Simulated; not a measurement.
# Tl5Ir2, r2SCAN: a self-consistent calculation at fixed positions

Program: an electronic-structure code (development build), plane waves with its own PAW datasets. The cell is a crystal's, with a point defect. It was generated, and needn't be a real material.

## Input

Lengths are in Å, energies in eV and positions fractional. Keys for the starting density, mixing and convergence are left out.

```yaml
crystal:
  lattice:
    - [5.298456, 0.386069, -0.015143]
    - [-2.314883, 4.520273, -0.150813]
    - [-0.027393, -0.330837, 9.841931]
  atoms:
    - { symbol: Tl, position: [0.334365, 0.652638, 0.583246] }
    - { symbol: Tl, position: [0.663421, 0.333852, 0.085902] }
    - { symbol: Tl, position: [0.665626, 0.340756, 0.413468] }
    - { symbol: Tl, position: [0.992677, 0.981824, 0.247158] }
    - { symbol: Tl, position: [0.992794, 0.972035, 0.750858] }
    - { symbol: Ir, position: [0.325441, 0.667158, 0.243798] }
    - { symbol: Ir, position: [0.682312, 0.358929, 0.753895] }
kpoints:
  mp_grid: { grid: [4, 4, 2], shift: [0.0, 0.0, 0.0] }
magnetization:
  spin_polarized: false
scf:
  occupations: { method: fermi_dirac }
  lower_state_search: "off"
hamiltonian:
  pseudopotentials: { kind: paw }
  xc: r2scan
basis:
  ecutwfc: 500
```

## Result

- Free energy: -81184.0165 eV per cell, -11597.7166 eV per atom (its zero depends on the PAW datasets)
- Energy extrapolated to zero smearing: -81183.9109 eV per cell
- Valence electrons: 99
- k-points at the start of the run: 20
- Spin: not polarised

Electrons near each atom are the smooth valence density's integral over a sphere (radii in Å: Tl 1.40, Ir 1.40). The spheres may overlap, only waves up to 11 Å⁻¹ are summed, and the values aren't ionic charges.

| Atom | Electrons |
|---|---|
| Tl 1 | 11.17 |
| Tl 2 | 11.15 |
| Tl 3 | 11.19 |
| Tl 4 | 11.22 |
| Tl 5 | 11.18 |
| Ir 6 | 15.59 |
| Ir 7 | 15.57 |

Long-wave Fourier components of the smooth valence density, as its integral over the cell times exp(-iG·r), in electrons:

| h k l | d, Å | Re | Im |
|---|---|---|---|
| 0 0 1 | 9.825 | -9.14 | -6.43 |
| 0 0 2 | 4.913 | -33.4 | -9.19 |
| 1 0 0 | 4.890 | -7.43 | 9.68 |
| 0 1 0 | 4.669 | -12.0 | -4.55 |
| 1 0 -1 | 4.437 | 15.3 | 3.64 |
| 0 1 -1 | 4.330 | -4.26 | -7.00 |
| 1 -1 0 | 4.325 | -7.17 | -10.5 |
| 1 0 1 | 4.320 | -7.45 | 9.86 |
| 0 1 1 | 4.112 | 13.3 | -5.93 |
| 1 -1 1 | 4.006 | 13.0 | -3.11 |
| 1 -1 -1 | 3.912 | -7.27 | -10.2 |
| 1 0 -2 | 3.525 | -4.82 | -1.56 |
| 0 1 -2 | 3.503 | -15.9 | -10.0 |
| 1 0 2 | 3.409 | -18.9 | 5.40 |

This state isn't known to be the ground state.
